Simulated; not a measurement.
# SnLi2Au, r2SCAN with spin-orbit coupling: a self-consistent calculation at fixed positions

Program: an electronic-structure code (development build), plane waves with its own PAW datasets. The cell is strained, with displaced atoms. It was generated, and needn't be a real material.

## Input

Lengths are in Å, energies in eV and positions fractional. Keys for the starting density, mixing and convergence are left out.

```yaml
crystal:
  lattice:
    - [-0.015507, 3.1723, 3.131019]
    - [3.208767, -0.007061, 3.122574]
    - [3.225498, 3.180585, -0.023791]
  atoms:
    - { symbol: Sn, position: [0.964156, 0.0348, 0.977826] }
    - { symbol: Li, position: [0.553985, 0.432, 0.489674] }
    - { symbol: Li, position: [0.264387, 0.215157, 0.20385] }
    - { symbol: Au, position: [0.73985, 0.760862, 0.714901] }
kpoints:
  mp_grid: { grid: [5, 5, 5], shift: [0.0, 0.0, 0.0] }
magnetization:
  noncollinear: true
  spin_orbit: true
scf:
  occupations: { method: fermi_dirac, width: 0.0431 }
hamiltonian:
  pseudopotentials: { kind: paw_fr }
  xc: r2scan
basis:
  ecutwfc: 500
```

## Result

- Free energy: -19579.1865 eV per cell, -4894.7966 eV per atom (its zero depends on the PAW datasets)
- Energy extrapolated to zero smearing: -19579.1836 eV per cell
- Valence electrons: 39
- k-points at the start of the run: 63
- Spin: spinor wavefunctions, with every site's spin moment under 0.01 μB

Electrons near each atom are the smooth valence density's integral over a sphere (radii in Å: Sn 1.40, Li 1.40, Au 1.40). The spheres may overlap, only waves up to 11 Å⁻¹ are summed, and the values aren't ionic charges.

| Atom | Electrons |
|---|---|
| Sn 1 | 12.43 |
| Li 2 | 2.93 |
| Li 3 | 2.85 |
| Au 4 | 18.02 |

Long-wave Fourier components of the smooth valence density, as the integral over the cell of the density times exp(-iG·r), in electrons:

| h k l | d, Å | Re | Im |
|---|---|---|---|
| 0 0 1 | 3.692 | 4.98 | 12.6 |
| 1 0 0 | 3.679 | 6.25 | 14.4 |
| 0 1 0 | 3.666 | 8.81 | 8.68 |
| 1 1 1 | 3.655 | 9.41 | -10.4 |
| 0 1 1 | 3.225 | -3.63 | -2.61 |
| 1 0 1 | 3.180 | -3.82 | -1.31 |
| 1 1 0 | 3.139 | -3.66 | 0.04 |
| 1 1 2 | 2.265 | 16.2 | 6.65 |
| 1 -1 0 | 2.264 | 16.5 | 2.14 |
| 1 0 -1 | 2.261 | 17.3 | -2.01 |
| 0 1 -1 | 2.239 | 16.6 | -4.03 |
| 1 2 1 | 2.238 | 16.7 | 2.58 |
| 2 1 1 | 2.228 | 16.5 | 4.64 |
| 0 1 2 | 1.944 | 5.11 | -5.64 |

This state isn't known to be the ground state.
